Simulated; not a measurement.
# KScS2, HSE06: a self-consistent calculation at fixed positions

Program: an electronic-structure code (development build), plane waves with its own PAW datasets. The cell is a known structure type with other elements put in, at an estimated volume. It was generated, and needn't be a real material.

## Input

Lengths are in Å, energies in eV and positions fractional. Keys for the starting density, mixing and convergence are left out.

```yaml
crystal:
  lattice:
    - [1.962856, 3.399763, 0.0]
    - [-1.962856, 3.399763, 0.0]
    - [-1.962856, 1.133251, 7.164947]
  atoms:
    - { symbol: K, position: [0.0, 0.0, 0.0] }
    - { symbol: Sc, position: [0.5, 0.0, 0.5] }
    - { symbol: S, position: [0.23407, 0.53186, 0.70221] }
    - { symbol: S, position: [0.76593, 0.46814, 0.29779] }
kpoints:
  mp_grid: { grid: [3, 3, 2], shift: [0, 0, 0] }
magnetization:
  spin_polarized: false
scf:
  occupations: { method: fermi_dirac }
hamiltonian:
  pseudopotentials: { kind: paw }
  xc: hse06
basis:
  ecutwfc: 420
```

## Result

The hybrid ran on the mesh above. Its free energy and density were then corrected to a 5×6×3 mesh, by adding the change that a PBE run showed between the two meshes.

- Free energy: -5487.3562 eV per cell, -1371.8391 eV per atom (its zero depends on the PAW datasets)
- Valence electrons: 32
- k-points at the start of the run: 8
- Spin: not polarised

Electrons near each atom are the smooth valence density's integral over a sphere (radii in Å: K 1.40, Sc 1.40, S 1.32). The spheres may overlap, only waves up to 11 Å⁻¹ are summed, and the values aren't ionic charges.

| Atom | Electrons |
|---|---|
| K 1 | 7.87 |
| Sc 2 | 9.28 |
| S 3 | 5.38 |
| S 4 | 5.38 |

Long-wave Fourier components of the smooth valence density, as its integral over the cell times exp(-iG·r), in electrons:

| h k l | d, Å | Re | Im |
|---|---|---|---|
| 0 0 1 | 7.165 | -4.90 | 0.00 |
| 0 0 2 | 3.583 | 7.08 | 0.00 |
| 0 1 1 | 3.358 | -0.51 | 0.00 |
| 1 0 0 | 3.358 | -0.51 | 0.00 |
| 1 1 0 | 3.358 | -0.51 | 0.00 |
| 1 1 1 | 3.241 | 5.99 | 0.00 |
| 1 0 -1 | 3.241 | 5.99 | 0.00 |
| 0 1 0 | 3.241 | 5.99 | 0.00 |
| 0 1 2 | 2.873 | 15.4 | 0.00 |
| 1 0 1 | 2.873 | 15.4 | 0.00 |
| 1 1 -1 | 2.873 | 15.4 | 0.00 |
| 1 1 2 | 2.667 | 0.95 | 0.00 |
| 1 0 -2 | 2.667 | 0.95 | 0.00 |
| 0 1 -1 | 2.667 | 0.95 | 0.00 |

This state isn't known to be the ground state.
